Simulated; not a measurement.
# Pt2, PBE: a self-consistent calculation at fixed positions

Program: an electronic-structure code (development build), plane waves with its own PAW datasets. The system is an isolated atom, molecule or cluster in a periodic box.

## Input

Lengths are in Å, energies in eV and positions fractional. Keys for the starting density, mixing and convergence are left out.

```yaml
crystal:
  lattice:
    - [10.491844, 0.0, 0.0]
    - [0.0, 13.055692, 0.0]
    - [0.0, 0.0, 10.766944]
  atoms:
    - { symbol: Pt, position: [0.048627, 0.124742, 0.833609] }
    - { symbol: Pt, position: [0.186756, 0.284304, 0.606788] }
kpoints:
  mp_grid: { grid: [1, 1, 1], shift: [0.0, 0.0, 0.0] }
magnetization:
  spin_polarized: false
scf:
  occupations: { method: cold, width: 0.01 }
  lower_state_search: "off"
hamiltonian:
  pseudopotentials: { kind: paw }
  xc: pbe
basis:
  ecutwfc: 420
```

## Result

- Free energy: -25035.4380 eV per cell, -12517.7190 eV per atom (its zero depends on the PAW datasets)
- Energy extrapolated to zero smearing: -25035.4368 eV per cell
- Valence electrons: 36
- k-points at the start of the run: 1
- Spin: not polarised

Electrons near each atom are the smooth valence density's integral over a sphere (radii in Å: Pt 1.40). The spheres may overlap, only waves up to 11 Å⁻¹ are summed, and the values aren't ionic charges.

| Atom | Electrons |
|---|---|
| Pt 1 | 16.46 |
| Pt 2 | 16.46 |

Long-wave Fourier components of the smooth valence density, as its integral over the cell times exp(-iG·r), in electrons:

| h k l | d, Å | Re | Im |
|---|---|---|---|
| 0 1 0 | 13.056 | 8.64 | -29.4 |
| 0 0 1 | 10.767 | -4.86 | 25.7 |
| 1 0 0 | 10.492 | 23.0 | -21.0 |
| 0 1 1 | 8.307 | 29.1 | 14.9 |
| 0 1 -1 | 8.307 | -11.8 | -1.16 |
| 1 1 0 | 8.178 | -8.73 | -17.9 |
| 1 -1 0 | 8.178 | 28.4 | 17.3 |
| 1 0 1 | 7.514 | 16.6 | 26.9 |
| 1 0 -1 | 7.514 | -10.9 | -8.22 |
| 0 2 0 | 6.528 | -14.6 | -9.37 |
| 1 1 1 | 6.513 | 30.1 | -8.21 |
| 1 1 -1 | 6.513 | 1.81 | -1.35 |
| 1 -1 1 | 6.513 | -15.3 | 16.9 |
| 1 -1 -1 | 6.513 | 8.97 | -24.0 |

This state isn't known to be the ground state.
